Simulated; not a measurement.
# Sm2P4Au2, PBE: a self-consistent calculation at fixed positions

Program: an electronic-structure code (development build), plane waves with its own PAW datasets. The cell is a known structure type with other elements put in, at an estimated volume. It was generated, and needn't be a real material.

## Input

Lengths are in Å, energies in eV and positions fractional. Keys for the starting density, mixing and convergence are left out.

```yaml
crystal:
  lattice:
    - [0.0, 3.926639, 0.0]
    - [3.926639, 0.0, 0.0]
    - [1.96332, 1.96332, -9.937292]
  atoms:
    - { symbol: Sm, position: [0.117, 0.117, 0.766] }
    - { symbol: Sm, position: [0.883, 0.883, 0.234] }
    - { symbol: P, position: [0.342, 0.342, 0.316] }
    - { symbol: P, position: [0.658, 0.658, 0.684] }
    - { symbol: Au, position: [0.75, 0.25, 0.5] }
    - { symbol: Au, position: [0.25, 0.75, 0.5] }
    - { symbol: P, position: [0.5, 0.0, 0.0] }
    - { symbol: P, position: [0.0, 0.5, 0.0] }
kpoints:
  mp_grid: { grid: [5, 5, 2], shift: [0.0, 0.0, 0.0] }
magnetization:
  spin_polarized: false
scf:
  occupations: { method: fermi_dirac }
  lower_state_search: "off"
hamiltonian:
  pseudopotentials: { kind: paw }
  xc: pbe
basis:
  ecutwfc: 420
```

## Result

- Free energy: -45807.1381 eV per cell, -5725.8923 eV per atom (its zero depends on the PAW datasets)
- Energy extrapolated to zero smearing: -45806.4135 eV per cell
- Valence electrons: 90
- k-points at the start of the run: 18
- Spin: not polarised

Electrons near each atom are the smooth valence density's integral over a sphere (radii in Å: Sm 1.40, P 1.39, Au 1.40). The spheres may overlap, only waves up to 11 Å⁻¹ are summed, and the values aren't ionic charges.

| Atom | Electrons |
|---|---|
| Sm 1 | 13.75 |
| Sm 2 | 13.75 |
| P 3 | 4.56 |
| P 4 | 4.56 |
| Au 5 | 18.00 |
| Au 6 | 18.00 |
| P 7 | 4.25 |
| P 8 | 4.25 |

Long-wave Fourier components of the smooth valence density, as its integral over the cell times exp(-iG·r), in electrons:

| h k l | d, Å | Re | Im |
|---|---|---|---|
| 0 0 1 | 9.937 | -27.7 | 0.00 |
| 0 0 2 | 4.969 | 9.35 | 0.00 |
| 0 1 0 | 3.852 | 12.8 | 0.00 |
| 0 1 1 | 3.852 | 12.8 | 0.00 |
| 1 0 0 | 3.852 | 12.8 | 0.00 |
| 1 0 1 | 3.852 | 12.8 | 0.00 |
| 0 1 2 | 3.378 | -7.03 | 0.00 |
| 0 1 -1 | 3.378 | -7.03 | 0.00 |
| 1 0 2 | 3.378 | -7.03 | 0.00 |
| 1 0 -1 | 3.378 | -7.03 | 0.00 |
| 0 0 3 | 3.312 | -22.7 | 0.00 |
| 0 1 3 | 2.793 | -14.4 | 0.00 |
| 0 1 -2 | 2.793 | -14.4 | 0.00 |
| 1 0 3 | 2.793 | -14.4 | 0.00 |

This state isn't known to be the ground state.
